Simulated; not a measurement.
# Na3SeBr, PBE: a self-consistent calculation at fixed positions

Program: an electronic-structure code (development build), plane waves with its own PAW datasets. The cell is a known structure type with other elements put in, at an estimated volume. It was generated, and needn't be a real material.

## Input

Lengths are in Å, energies in eV and positions fractional. Keys for the starting density, mixing and convergence are left out.

```yaml
crystal:
  lattice:
    - [4.810849, 0.0, 0.0]
    - [0.0, 4.810849, 0.0]
    - [0.0, 0.0, 4.810849]
  atoms:
    - { symbol: Na, position: [0.5, 0.0, 0.5] }
    - { symbol: Na, position: [0.0, 0.5, 0.5] }
    - { symbol: Na, position: [0.5, 0.5, 0.0] }
    - { symbol: Se, position: [0.5, 0.5, 0.5] }
    - { symbol: Br, position: [0.0, 0.0, 0.0] }
kpoints:
  mp_grid: { grid: [4, 4, 4], shift: [0.5, 0.5, 0.5] }
magnetization:
  spin_polarized: false
scf:
  occupations: { method: fermi_dirac }
  lower_state_search: "off"
hamiltonian:
  pseudopotentials: { kind: paw }
  xc: pbe
basis:
  ecutwfc: 420
```

## Result

- Free energy: -12715.5339 eV per cell, -2543.1068 eV per atom (its zero depends on the PAW datasets)
- Energy extrapolated to zero smearing: -12715.5339 eV per cell
- Valence electrons: 50
- k-points at the start of the run: 4
- Spin: not polarised

Electrons near each atom are the smooth valence density's integral over a sphere (radii in Å: Na 1.40, Se 1.40, Br 1.40). The spheres may overlap, only waves up to 11 Å⁻¹ are summed, and the values aren't ionic charges.

| Atom | Electrons |
|---|---|
| Na 1 | 8.59 |
| Na 2 | 8.59 |
| Na 3 | 8.59 |
| Se 4 | 15.43 |
| Br 5 | 6.07 |

Long-wave Fourier components of the smooth valence density, as its integral over the cell times exp(-iG·r), in electrons:

| h k l | d, Å | Re | Im |
|---|---|---|---|
| 0 0 1 | 4.811 | -16.5 | 0.00 |
| 0 1 0 | 4.811 | -16.5 | 0.00 |
| 1 0 0 | 4.811 | -16.5 | 0.00 |
| 0 1 1 | 3.402 | 8.57 | 0.00 |
| 0 1 -1 | 3.402 | 8.57 | 0.00 |
| 1 0 1 | 3.402 | 8.57 | 0.00 |
| 1 0 -1 | 3.402 | 8.57 | 0.00 |
| 1 1 0 | 3.402 | 8.57 | 0.00 |
| 1 -1 0 | 3.402 | 8.57 | 0.00 |
| 1 1 1 | 2.777 | 11.4 | 0.00 |
| 1 1 -1 | 2.777 | 11.4 | 0.00 |
| 1 -1 1 | 2.777 | 11.4 | 0.00 |
| 1 -1 -1 | 2.777 | 11.4 | 0.00 |
| 0 0 2 | 2.405 | 28.8 | 0.00 |

This state isn't known to be the ground state.
